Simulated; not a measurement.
# La2Os4, a composed functional: a self-consistent calculation at fixed positions

Program: an electronic-structure code (development build), plane waves with its own PAW datasets. The cell is strained, with displaced atoms. It was generated, and needn't be a real material.

## Input

Lengths are in Å, energies in eV and positions fractional. Keys for the starting density, mixing and convergence are left out.

```yaml
crystal:
  lattice:
    - [0.036874, 3.865195, 3.864082]
    - [3.853939, 0.055034, 3.845922]
    - [3.872239, 3.865336, 0.036733]
  atoms:
    - { symbol: La, position: [0.018024, 0.041406, 0.005374] }
    - { symbol: La, position: [0.239492, 0.314311, 0.27562] }
    - { symbol: Os, position: [0.68581, 0.626307, 0.6302] }
    - { symbol: Os, position: [0.179738, 0.602376, 0.697475] }
    - { symbol: Os, position: [0.628755, 0.658645, 0.123558] }
    - { symbol: Os, position: [0.619031, 0.123542, 0.618247] }
kpoints:
  mp_grid: { grid: [2, 3, 2], shift: [0, 0, 0] }
magnetization:
  spin_polarized: false
scf:
  occupations: { method: fermi_dirac }
hamiltonian:
  pseudopotentials: { kind: paw }
  xc: { preset: r2scan0, exx: 0.181 }
basis:
  ecutwfc: 500
```

## Result

The hybrid ran on the mesh above. Its free energy and density were then corrected to a 4×4×4 mesh, by adding the change that an r2SCAN run showed between the two meshes.

- Free energy: -58106.6966 eV per cell, -9684.4494 eV per atom (its zero depends on the PAW datasets)
- Valence electrons: 86
- k-points at the start of the run: 8
- Spin: not polarised

Electrons near each atom are the smooth valence density's integral over a sphere (radii in Å: La 1.40, Os 1.40). The spheres may overlap, only waves up to 11 Å⁻¹ are summed, and the values aren't ionic charges.

| Atom | Electrons |
|---|---|
| La 1 | 8.43 |
| La 2 | 8.48 |
| Os 3 | 15.07 |
| Os 4 | 15.05 |
| Os 5 | 14.98 |
| Os 6 | 15.07 |

Long-wave Fourier components of the smooth valence density, as its integral over the cell times exp(-iG·r), in electrons:

| h k l | d, Å | Re | Im |
|---|---|---|---|
| 1 1 1 | 4.483 | -9.56 | -9.93 |
| 0 0 1 | 4.426 | -6.99 | 13.4 |
| 1 0 0 | 4.426 | -9.90 | 9.94 |
| 0 1 0 | 4.398 | -12.5 | 9.85 |
| 0 1 1 | 3.844 | -1.62 | 1.71 |
| 1 0 1 | 3.837 | 4.57 | -2.69 |
| 1 1 0 | 3.836 | -5.28 | 0.73 |
| 1 1 2 | 2.736 | 1.91 | -4.34 |
| 2 1 1 | 2.732 | 11.8 | 8.90 |
| 1 2 1 | 2.722 | 3.44 | -9.46 |
| 1 0 -1 | 2.709 | 5.82 | -2.89 |
| 1 -1 0 | 2.697 | 6.16 | 4.11 |
| 0 1 -1 | 2.694 | 4.91 | 5.23 |
| 2 1 2 | 2.333 | -5.70 | -16.8 |

This state isn't known to be the ground state.
